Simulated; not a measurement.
# AuY, a composed functional: a self-consistent calculation at fixed positions

Program: an electronic-structure code (development build), plane waves with its own PAW datasets. The cell matches entry 1510318 of the Crystallography Open Database, at 1.038 times its volume per atom.

## Input

Lengths are in Å, energies in eV and positions fractional. Keys for the starting density, mixing and convergence are left out.

```yaml
crystal:
  lattice:
    - [3.60315699, 0.0, 0.0]
    - [0.0, 3.60315699, 0.0]
    - [0.0, 0.0, 3.60315699]
  atoms:
    - { symbol: Au, position: [0.0, 0.0, 0.0] }
    - { symbol: "Y", position: [0.5, 0.5, 0.5] }
kpoints:
  mp_grid: { grid: [5, 5, 5], shift: [0.5, 0.5, 0.5] }
magnetization:
  spin_polarized: false
scf:
  occupations: { method: fermi_dirac, width: 0.0926 }
  lower_state_search: "off"
hamiltonian:
  pseudopotentials: { kind: paw }
  xc: { exchange: r2scan, correlation: pbe }
basis:
  ecutwfc: 500
```

## Result

- Free energy: -17022.5180 eV per cell, -8511.2590 eV per atom (its zero depends on the PAW datasets)
- Energy extrapolated to zero smearing: -17022.4861 eV per cell
- Valence electrons: 30
- k-points at the start of the run: 10
- Spin: not polarised

Electrons near each atom are the smooth valence density's integral over a sphere (radii in Å: Au 1.40, Y 1.40). The spheres may overlap, only waves up to 11 Å⁻¹ are summed, and the values aren't ionic charges.

| Atom | Electrons |
|---|---|
| Au 1 | 17.91 |
| Y 2 | 8.80 |

Long-wave Fourier components of the smooth valence density, as its integral over the cell times exp(-iG·r), in electrons:

| h k l | d, Å | Re | Im |
|---|---|---|---|
| 0 0 1 | 3.603 | 7.28 | 0.00 |
| 0 1 0 | 3.603 | 7.28 | 0.00 |
| 1 0 0 | 3.603 | 7.28 | 0.00 |
| 0 1 1 | 2.548 | 14.1 | 0.00 |
| 0 1 -1 | 2.548 | 14.1 | 0.00 |
| 1 0 1 | 2.548 | 14.1 | 0.00 |
| 1 0 -1 | 2.548 | 14.1 | 0.00 |
| 1 1 0 | 2.548 | 14.1 | 0.00 |
| 1 -1 0 | 2.548 | 14.1 | 0.00 |
| 1 1 1 | 2.080 | 4.28 | 0.00 |
| 1 1 -1 | 2.080 | 4.28 | 0.00 |
| 1 -1 1 | 2.080 | 4.28 | 0.00 |
| 1 -1 -1 | 2.080 | 4.28 | 0.00 |
| 0 0 2 | 1.802 | 8.00 | 0.00 |

This state isn't known to be the ground state.
